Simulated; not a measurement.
# Sm2Te2, PBE +U: a self-consistent calculation at fixed positions

Program: an electronic-structure code (development build), plane waves with its own PAW datasets. The cell is a known structure type with other elements put in, at an estimated volume. It was generated, and needn't be a real material.

## Input

Lengths are in Å, energies in eV and positions fractional. Keys for the starting density, mixing and convergence are left out.

```yaml
crystal:
  lattice:
    - [6.66388771, 3.33194385, 3.33194385]
    - [3.33194385, 6.66388771, 3.33194385]
    - [3.33194385, 3.33194385, 6.66388771]
  atoms:
    - { symbol: Sm, position: [0.0, 0.0, 0.0], spin: 6.0 }
    - { symbol: Sm, position: [0.5, 0.5, 0.5], spin: -6.0 }
    - { symbol: Te, position: [0.25, 0.25, 0.25] }
    - { symbol: Te, position: [0.75, 0.75, 0.75] }
kpoints:
  mp_grid: { grid: [5, 5, 5], shift: [0.0, 0.0, 0.0] }
magnetization:
  spin_polarized: true
scf:
  occupations: { method: fermi_dirac, width: 0.0223 }
hamiltonian:
  pseudopotentials: { kind: paw }
  xc: pbe
  hubbard:
    projectors: all-electron-ortho-atomic
    sites: [{ species: Sm, l: f, u_eff: 7.31 }]
basis:
  ecutwfc: 420
```

## Result

- Free energy: -30454.7790 eV per cell, -7613.6948 eV per atom (its zero depends on the PAW datasets)
- Energy extrapolated to zero smearing: -30454.7790 eV per cell
- Valence electrons: 64
- k-points at the start of the run: 19
- Spin: collinear
- Total spin moment of the cell: about 0.0 μB

Electrons near each atom are the smooth valence density's integral over a sphere (radii in Å: Sm 1.40, Te 1.40). The spheres may overlap, only waves up to 11 Å⁻¹ are summed, and the values aren't ionic charges. The spin moments are the program's own, from other spheres that don't overlap.

| Atom | Electrons | Spin moment, μB |
|---|---|---|
| Sm 1 | 13.77 | 5.95 |
| Sm 2 | 13.77 | -5.95 |
| Te 3 | 14.22 | 0.00 |
| Te 4 | 14.22 | 0.00 |

Long-wave Fourier components of the smooth valence density, as its integral over the cell times exp(-iG·r), in electrons:

| h k l | d, Å | Re | Im |
|---|---|---|---|
| 0 1 1 | 3.847 | -1.34 | 0.00 |
| 1 0 1 | 3.847 | -1.34 | 0.00 |
| 1 1 0 | 3.847 | -1.34 | 0.00 |
| 2 2 2 | 3.847 | -1.34 | 0.00 |
| 1 2 1 | 3.332 | 40.0 | 0.00 |
| 1 1 2 | 3.332 | 40.0 | 0.00 |
| 2 1 1 | 3.332 | 40.0 | 0.00 |
| 1 -1 0 | 2.356 | 28.2 | 0.00 |
| 0 1 -1 | 2.356 | 28.2 | 0.00 |
| 1 0 -1 | 2.356 | 28.2 | 0.00 |
| 2 3 3 | 2.356 | 28.3 | 0.00 |
| 3 3 2 | 2.356 | 28.3 | 0.00 |
| 3 2 3 | 2.356 | 28.3 | 0.00 |
| 0 2 0 | 2.009 | -1.16 | 0.00 |

This state isn't known to be the ground state. An open f shell has many self-consistent states, and a run often ends in a higher one.
